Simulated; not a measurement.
# Pb2Ni4O8, PBE +U: a self-consistent calculation at fixed positions

Program: an electronic-structure code (development build), plane waves with its own PAW datasets. The cell is a known structure type with other elements put in, at an estimated volume. It was generated, and needn't be a real material.

## Input

Lengths are in Å, energies in eV and positions fractional. Keys for the starting density, mixing and convergence are left out.

```yaml
crystal:
  lattice:
    - [5.90595628, 0.0, 0.0]
    - [-2.73847111, 5.80874514, 0.0]
    - [-1.72744478, -1.55475903, 4.82938316]
  atoms:
    - { symbol: Pb, position: [0.75, 0.8609, 0.143] }
    - { symbol: Pb, position: [0.25, 0.1391, 0.857] }
    - { symbol: Ni, position: [0.0, 0.5, 0.5] }
    - { symbol: Ni, position: [0.5, 0.0, 0.5] }
    - { symbol: Ni, position: [0.0, 0.5, 0.0] }
    - { symbol: Ni, position: [0.5, 0.5, 0.5] }
    - { symbol: O, position: [0.598, 0.282, 0.35] }
    - { symbol: O, position: [0.402, 0.718, 0.65] }
    - { symbol: O, position: [0.336, 0.5, 0.12] }
    - { symbol: O, position: [0.664, 0.5, 0.88] }
    - { symbol: O, position: [0.163, 0.85, 0.176] }
    - { symbol: O, position: [0.837, 0.15, 0.824] }
    - { symbol: O, position: [0.127, 0.274, 0.481] }
    - { symbol: O, position: [0.873, 0.726, 0.519] }
kpoints:
  mp_grid: { grid: [4, 3, 4], shift: [0.0, 0.5, 0.5] }
magnetization:
  spin_polarized: true
scf:
  occupations: { method: fermi_dirac }
hamiltonian:
  pseudopotentials: { kind: paw }
  xc: pbe
  hubbard:
    projectors: all-electron-ortho-atomic
    sites: [{ species: Ni, l: d, u_eff: 3.1 }]
basis:
  ecutwfc: 420
```

## Result

- Free energy: -51697.1617 eV per cell, -3692.6544 eV per atom (its zero depends on the PAW datasets)
- Energy extrapolated to zero smearing: -51697.0734 eV per cell
- Valence electrons: 148
- k-points at the start of the run: 24
- Spin: collinear
- Total spin moment of the cell: about 0.3 μB

Electrons near each atom are the smooth valence density's integral over a sphere (radii in Å: Pb 1.40, Ni 1.38, O 0.95). The spheres may overlap, only waves up to 11 Å⁻¹ are summed, and the values aren't ionic charges. The spin moments are the program's own, from other spheres that don't overlap.

| Atom | Electrons | Spin moment, μB |
|---|---|---|
| Pb 1 | 11.86 | 0.01 |
| Pb 2 | 11.86 | 0.01 |
| Ni 3 | 18.05 | 0.33 |
| Ni 4 | 17.97 | -0.03 |
| Ni 5 | 18.14 | 0.31 |
| Ni 6 | 18.37 | -0.54 |
| O 7 | 5.59 | 0.03 |
| O 8 | 5.59 | 0.03 |
| O 9 | 5.62 | 0.04 |
| O 10 | 5.62 | 0.04 |
| O 11 | 5.57 | 0.01 |
| O 12 | 5.57 | 0.01 |
| O 13 | 5.58 | 0.03 |
| O 14 | 5.58 | 0.03 |

Long-wave Fourier components of the smooth valence density, as its integral over the cell times exp(-iG·r), in electrons:

| h k l | d, Å | Re | Im |
|---|---|---|---|
| 0 1 0 | 5.529 | -26.5 | 0.00 |
| 1 -1 0 | 5.120 | -12.0 | 0.00 |
| 1 0 0 | 4.852 | -1.12 | 0.00 |
| 0 0 1 | 4.829 | -22.8 | 0.00 |
| 1 0 -1 | 4.489 | 21.7 | 0.00 |
| 0 1 -1 | 4.359 | -4.23 | 0.00 |
| 1 -1 -1 | 3.828 | 6.76 | 0.00 |
| 1 -1 1 | 3.265 | 6.19 | 0.00 |
| 1 1 -1 | 3.220 | -13.5 | 0.00 |
| 0 1 1 | 3.186 | 12.1 | 0.00 |
| 1 -2 0 | 3.175 | 2.73 | 0.00 |
| 1 1 0 | 2.985 | -25.7 | 0.00 |
| 1 0 1 | 2.874 | 26.0 | 0.00 |
| 2 -1 -1 | 2.852 | -25.1 | 0.00 |

This state isn't known to be the ground state.
